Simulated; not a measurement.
# La3Mg3Tl3, r2SCAN: a self-consistent calculation at fixed positions

Program: an electronic-structure code (development build), plane waves with its own PAW datasets. The cell is strained, with displaced atoms. It was generated, and needn't be a real material.

## Input

Lengths are in Å, energies in eV and positions fractional. Keys for the starting density, mixing and convergence are left out.

```yaml
crystal:
  lattice:
    - [7.75572, -0.046208, -0.18228]
    - [-3.917878, 6.908762, 0.091877]
    - [-0.111482, 0.000521, 4.788934]
  atoms:
    - { symbol: La, position: [0.420195, 0.009574, 0.026799] }
    - { symbol: La, position: [0.575596, 0.573816, 0.993067] }
    - { symbol: La, position: [0.007211, 0.435081, 0.008583] }
    - { symbol: Mg, position: [0.748298, 0.995468, 0.499408] }
    - { symbol: Mg, position: [0.253584, 0.261327, 0.511223] }
    - { symbol: Mg, position: [0.985922, 0.746141, 0.488825] }
    - { symbol: Tl, position: [0.006705, 0.012482, 0.983278] }
    - { symbol: Tl, position: [0.650352, 0.330204, 0.480887] }
    - { symbol: Tl, position: [0.341555, 0.68545, 0.490547] }
kpoints:
  mp_grid: { grid: [3, 3, 4], shift: [0.0, 0.0, 0.5] }
magnetization:
  spin_polarized: false
scf:
  occupations: { method: fermi_dirac }
  lower_state_search: "off"
hamiltonian:
  pseudopotentials: { kind: paw }
  xc: r2scan
basis:
  ecutwfc: 500
```

## Result

- Free energy: -58953.0203 eV per cell, -6550.3356 eV per atom (its zero depends on the PAW datasets)
- Energy extrapolated to zero smearing: -58952.9858 eV per cell
- Valence electrons: 102
- k-points at the start of the run: 18
- Spin: not polarised

Electrons near each atom are the smooth valence density's integral over a sphere (radii in Å: La 1.40, Mg 1.40, Tl 1.40). The spheres may overlap, only waves up to 11 Å⁻¹ are summed, and the values aren't ionic charges.

| Atom | Electrons |
|---|---|
| La 1 | 8.18 |
| La 2 | 8.16 |
| La 3 | 8.14 |
| Mg 4 | 8.87 |
| Mg 5 | 8.88 |
| Mg 6 | 8.85 |
| Tl 7 | 11.45 |
| Tl 8 | 11.53 |
| Tl 9 | 11.52 |

Long-wave Fourier components of the smooth valence density, as its integral over the cell times exp(-iG·r), in electrons:

| h k l | d, Å | Re | Im |
|---|---|---|---|
| 0 1 0 | 6.885 | 2.44 | -0.20 |
| 1 -1 0 | 6.787 | 3.48 | -0.89 |
| 1 0 0 | 6.720 | 0.54 | -0.59 |
| 0 0 1 | 4.785 | -14.3 | -2.05 |
| 1 -1 -1 | 3.988 | 6.37 | -3.70 |
| 1 0 -1 | 3.975 | 6.44 | -2.79 |
| 1 -2 0 | 3.970 | 12.0 | 8.36 |
| 0 1 -1 | 3.930 | 4.24 | -2.09 |
| 1 1 0 | 3.929 | 10.3 | 5.85 |
| 0 1 1 | 3.929 | 5.13 | -0.72 |
| 2 -1 0 | 3.874 | 12.6 | -3.54 |
| 1 -1 1 | 3.838 | 3.18 | 3.42 |
| 1 0 1 | 3.825 | 7.18 | 0.41 |
| 0 2 0 | 3.443 | 1.68 | -0.08 |

This state isn't known to be the ground state.
